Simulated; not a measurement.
# Rb2Br6W, HSE06: a self-consistent calculation at fixed positions

Program: an electronic-structure code (development build), plane waves with its own PAW datasets. The cell is strained, with displaced atoms. It was generated, and needn't be a real material.

## Input

Lengths are in Å, energies in eV and positions fractional. Keys for the starting density, mixing and convergence are left out.

```yaml
crystal:
  lattice:
    - [-0.019147, 5.345715, 5.266647]
    - [5.297676, 0.021462, 5.226039]
    - [5.314524, 5.321955, 0.004614]
  atoms:
    - { symbol: Rb, position: [0.260493, 0.278101, 0.233521] }
    - { symbol: Rb, position: [0.749862, 0.761276, 0.745834] }
    - { symbol: Br, position: [0.762953, 0.247291, 0.258725] }
    - { symbol: Br, position: [0.263328, 0.752998, 0.227832] }
    - { symbol: Br, position: [0.233391, 0.76837, 0.77687] }
    - { symbol: Br, position: [0.734799, 0.236143, 0.775588] }
    - { symbol: Br, position: [0.231799, 0.236334, 0.773446] }
    - { symbol: Br, position: [0.746331, 0.73608, 0.238158] }
    - { symbol: W, position: [0.007315, 0.011304, 0.974231] }
kpoints:
  mp_grid: { grid: [2, 2, 2], shift: [0, 0, 0] }
magnetization:
  spin_polarized: false
scf:
  occupations: { method: fermi_dirac }
hamiltonian:
  pseudopotentials: { kind: paw }
  xc: hse06
basis:
  ecutwfc: 420
```

## Result

The hybrid ran on the mesh above. Its free energy and density were then corrected to a 3×3×3 mesh, by adding the change that a PBE run showed between the two meshes.

- Free energy: -33644.0736 eV per cell, -3738.2304 eV per atom (its zero depends on the PAW datasets)
- Valence electrons: 74
- k-points at the start of the run: 8
- Spin: not polarised

Electrons near each atom are the smooth valence density's integral over a sphere (radii in Å: Rb 1.40, Br 1.40, W 1.40). The spheres may overlap, only waves up to 11 Å⁻¹ are summed, and the values aren't ionic charges.

| Atom | Electrons |
|---|---|
| Rb 1 | 7.44 |
| Rb 2 | 7.44 |
| Br 3 | 6.08 |
| Br 4 | 6.09 |
| Br 5 | 6.23 |
| Br 6 | 6.13 |
| Br 7 | 6.22 |
| Br 8 | 6.08 |
| W 9 | 12.22 |

Long-wave Fourier components of the smooth valence density, as its integral over the cell times exp(-iG·r), in electrons:

| h k l | d, Å | Re | Im |
|---|---|---|---|
| 1 0 0 | 6.145 | 11.7 | -0.31 |
| 1 1 1 | 6.115 | 11.9 | 0.26 |
| 0 0 1 | 6.108 | 15.6 | 1.47 |
| 0 1 0 | 6.082 | 12.1 | -0.67 |
| 1 0 1 | 5.323 | 8.07 | 0.17 |
| 0 1 1 | 5.316 | 8.39 | 4.29 |
| 1 1 0 | 5.244 | 8.30 | -0.84 |
| 1 -1 0 | 3.762 | 11.5 | 0.79 |
| 1 1 2 | 3.761 | 11.3 | 4.16 |
| 2 1 1 | 3.752 | 11.1 | -4.20 |
| 1 0 -1 | 3.746 | 11.2 | -4.58 |
| 1 2 1 | 3.720 | 11.2 | -2.04 |
| 0 1 -1 | 3.720 | 11.1 | -4.85 |
| 2 0 1 | 3.215 | 8.89 | 0.45 |

This state isn't known to be the ground state.
